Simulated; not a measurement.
# KRh2P2, PBE: a self-consistent calculation at fixed positions

Program: an electronic-structure code (development build), plane waves with its own PAW datasets. The cell is a slab in vacuum. It was generated, and needn't be a real material.

## Input

Lengths are in Å, energies in eV and positions fractional. Keys for the starting density, mixing and convergence are left out.

```yaml
crystal:
  lattice:
    - [4.030884, 0.0, 0.0]
    - [2.080203, 6.938828, 0.0]
    - [0.0, 0.0, 17.48630174]
  atoms:
    - { symbol: K, position: [0.992691, 0.985268, 0.41847691] }
    - { symbol: Rh, position: [0.162971, 0.616561, 0.58152309] }
    - { symbol: Rh, position: [0.725744, 0.543468, 0.47331447] }
    - { symbol: P, position: [0.288727, 0.354994, 0.49214977] }
    - { symbol: P, position: [0.545578, 0.841026, 0.56276152] }
kpoints:
  mp_grid: { grid: [5, 3, 1], shift: [0.0, 0.0, 0.0] }
magnetization:
  spin_polarized: false
scf:
  occupations: { method: fermi_dirac }
hamiltonian:
  pseudopotentials: { kind: paw }
  xc: pbe
basis:
  ecutwfc: 420
efield:
  axis: 3
  dipole_correction: true
```

## Result

- Free energy: -15853.5775 eV per cell, -3170.7155 eV per atom (its zero depends on the PAW datasets)
- Energy extrapolated to zero smearing: -15853.4820 eV per cell
- Valence electrons: 53
- k-points at the start of the run: 8
- Spin: not polarised

Electrons near each atom are the smooth valence density's integral over a sphere (radii in Å: K 1.40, Rh 1.40, P 1.39). The spheres may overlap, only waves up to 11 Å⁻¹ are summed, and the values aren't ionic charges.

| Atom | Electrons |
|---|---|
| K 1 | 7.81 |
| Rh 2 | 16.02 |
| Rh 3 | 16.12 |
| P 4 | 4.46 |
| P 5 | 4.18 |

Long-wave Fourier components of the smooth valence density, as its integral over the cell times exp(-iG·r), in electrons:

| h k l | d, Å | Re | Im |
|---|---|---|---|
| 0 0 1 | 17.486 | -48.1 | 2.83 |
| 0 0 2 | 8.743 | 35.4 | -4.15 |
| 0 1 0 | 6.939 | -19.1 | 15.4 |
| 0 1 1 | 6.450 | 12.9 | -19.1 |
| 0 1 -1 | 6.450 | 23.7 | -7.84 |
| 0 0 3 | 5.829 | -19.2 | 3.18 |
| 0 1 2 | 5.435 | -7.08 | 17.4 |
| 0 1 -2 | 5.435 | -24.9 | -0.46 |
| 0 1 3 | 4.463 | 3.30 | -10.6 |
| 0 1 -3 | 4.463 | 22.3 | 6.28 |
| 0 0 4 | 4.372 | 4.49 | -0.18 |
| 1 1 0 | 3.881 | 3.10 | 1.03 |
| 1 0 0 | 3.861 | 7.54 | 0.20 |
| 1 1 1 | 3.788 | -9.14 | -1.83 |

This state isn't known to be the ground state.
